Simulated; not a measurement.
# NiFe, PBEsol: a self-consistent calculation at fixed positions

Program: an electronic-structure code (development build), plane waves with its own PAW datasets. The cell is a known structure type with other elements put in, at an estimated volume. It was generated, and needn't be a real material.

## Input

Lengths are in Å, energies in eV and positions fractional. Keys for the starting density, mixing and convergence are left out.

```yaml
crystal:
  lattice:
    - [3.46534803, 1.73267401, 1.73267401]
    - [1.73267401, 3.46534803, 1.73267401]
    - [1.73267401, 1.73267401, 3.46534803]
  atoms:
    - { symbol: Ni, position: [0.0, 0.0, 0.0], spin: 1.77, spin_axis: [0.0, 0.0, 1.0] }
    - { symbol: Fe, position: [0.5, 0.5, 0.5], spin: 3.54, spin_axis: [0.89641, 0.0, -0.44322] }
kpoints:
  mp_grid: { grid: [8, 8, 8], shift: [0.5, 0.5, 0.5] }
magnetization:
  noncollinear: true
  spin_orbit: false
scf:
  occupations: { method: fermi_dirac, width: 0.0439 }
hamiltonian:
  pseudopotentials: { kind: paw }
  xc: pbesol
basis:
  ecutwfc: 420
```

## Result

The moments were held by a constraint that the input above leaves out: spin_locking {"lock_directions": true}.

- Free energy: -10253.6364 eV per cell, -5126.8182 eV per atom (its zero depends on the PAW datasets)
- Energy extrapolated to zero smearing: -10253.6228 eV per cell
- Valence electrons: 34
- k-points at the start of the run: 60
- Spin: spinor wavefunctions
- Total spin moment of the cell: about (1.4, 0.0, -0.7) μB

Electrons near each atom are the smooth valence density's integral over a sphere (radii in Å: Ni 1.38, Fe 1.40). The spheres may overlap, only waves up to 11 Å⁻¹ are summed, and the values aren't ionic charges. The spin moments are the program's own, under a smooth weight round each atom that overlaps its neighbours', so an atom can show some of a neighbour's spin and they needn't add up to the total.

| Atom | Electrons | Spin moment (x, y, z), μB |
|---|---|---|
| Ni 1 | 18.28 | 0.03, 0.00, -0.02 |
| Fe 2 | 16.31 | 1.33, 0.00, -0.66 |

Long-wave Fourier components of the smooth valence density, as its integral over the cell times exp(-iG·r), in electrons:

| h k l | d, Å | Re | Im |
|---|---|---|---|
| 1 1 1 | 4.001 | 2.14 | 0.00 |
| 0 0 1 | 2.090 | 2.12 | 0.00 |
| 0 1 0 | 2.090 | 2.12 | 0.00 |
| 1 0 0 | 2.090 | 2.12 | 0.00 |
| 1 0 1 | 2.001 | 18.7 | 0.00 |
| 1 1 0 | 2.001 | 18.7 | 0.00 |
| 0 1 1 | 2.001 | 18.7 | 0.00 |
| 2 2 2 | 2.001 | 18.8 | 0.00 |
| 1 2 1 | 1.733 | 16.3 | 0.00 |
| 1 1 2 | 1.733 | 16.3 | 0.00 |
| 2 1 1 | 1.733 | 16.3 | 0.00 |
| 1 2 2 | 1.590 | 1.92 | 0.00 |
| 2 1 2 | 1.590 | 1.92 | 0.00 |
| 2 2 1 | 1.590 | 1.92 | 0.00 |
